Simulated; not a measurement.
# Cu2Bi2, PBE: a self-consistent calculation at fixed positions

Program: an electronic-structure code (development build), plane waves with its own PAW datasets. The cell is a known structure type with other elements put in, at an estimated volume. It was generated, and needn't be a real material.

## Input

Lengths are in Å, energies in eV and positions fractional. Keys for the starting density, mixing and convergence are left out.

```yaml
crystal:
  lattice:
    - [4.474161, 0.0, 0.0]
    - [0.0, 4.474161, 0.0]
    - [0.0, 0.0, 4.147744]
  atoms:
    - { symbol: Cu, position: [0.0, 0.5, 0.5] }
    - { symbol: Cu, position: [0.5, 0.0, 0.5] }
    - { symbol: Bi, position: [0.5, 0.5, 0.0] }
    - { symbol: Bi, position: [0.0, 0.0, 0.0] }
kpoints:
  mp_grid: { grid: [4, 4, 4], shift: [0.0, 0.0, 0.5] }
magnetization:
  spin_polarized: false
scf:
  occupations: { method: fermi_dirac }
  lower_state_search: "off"
hamiltonian:
  pseudopotentials: { kind: paw }
  xc: pbe
basis:
  ecutwfc: 420
```

## Result

- Free energy: -38042.0020 eV per cell, -9510.5005 eV per atom (its zero depends on the PAW datasets)
- Energy extrapolated to zero smearing: -38041.9720 eV per cell
- Valence electrons: 68
- k-points at the start of the run: 12
- Spin: not polarised

Electrons near each atom are the smooth valence density's integral over a sphere (radii in Å: Cu 1.40, Bi 1.40). The spheres may overlap, only waves up to 11 Å⁻¹ are summed, and the values aren't ionic charges.

| Atom | Electrons |
|---|---|
| Cu 1 | 18.29 |
| Cu 2 | 18.29 |
| Bi 3 | 12.90 |
| Bi 4 | 12.90 |

Long-wave Fourier components of the smooth valence density, as the integral over the cell of the density times exp(-iG·r), in electrons:

| h k l | d, Å | Re | Im |
|---|---|---|---|
| 0 0 1 | 4.148 | -11.9 | 0.00 |
| 1 1 0 | 3.164 | -13.1 | 0.00 |
| 1 -1 0 | 3.164 | -13.1 | 0.00 |
| 1 1 1 | 2.515 | 39.3 | 0.00 |
| 1 1 -1 | 2.515 | 39.3 | 0.00 |
| 1 -1 1 | 2.515 | 39.3 | 0.00 |
| 1 -1 -1 | 2.515 | 39.3 | 0.00 |
| 0 2 0 | 2.237 | 35.3 | 0.00 |
| 2 0 0 | 2.237 | 35.3 | 0.00 |
| 0 0 2 | 2.074 | 32.7 | 0.00 |
| 0 2 1 | 1.969 | -14.0 | 0.00 |
| 0 2 -1 | 1.969 | -14.0 | 0.00 |
| 2 0 1 | 1.969 | -14.0 | 0.00 |
| 2 0 -1 | 1.969 | -14.0 | 0.00 |

This state isn't known to be the ground state.
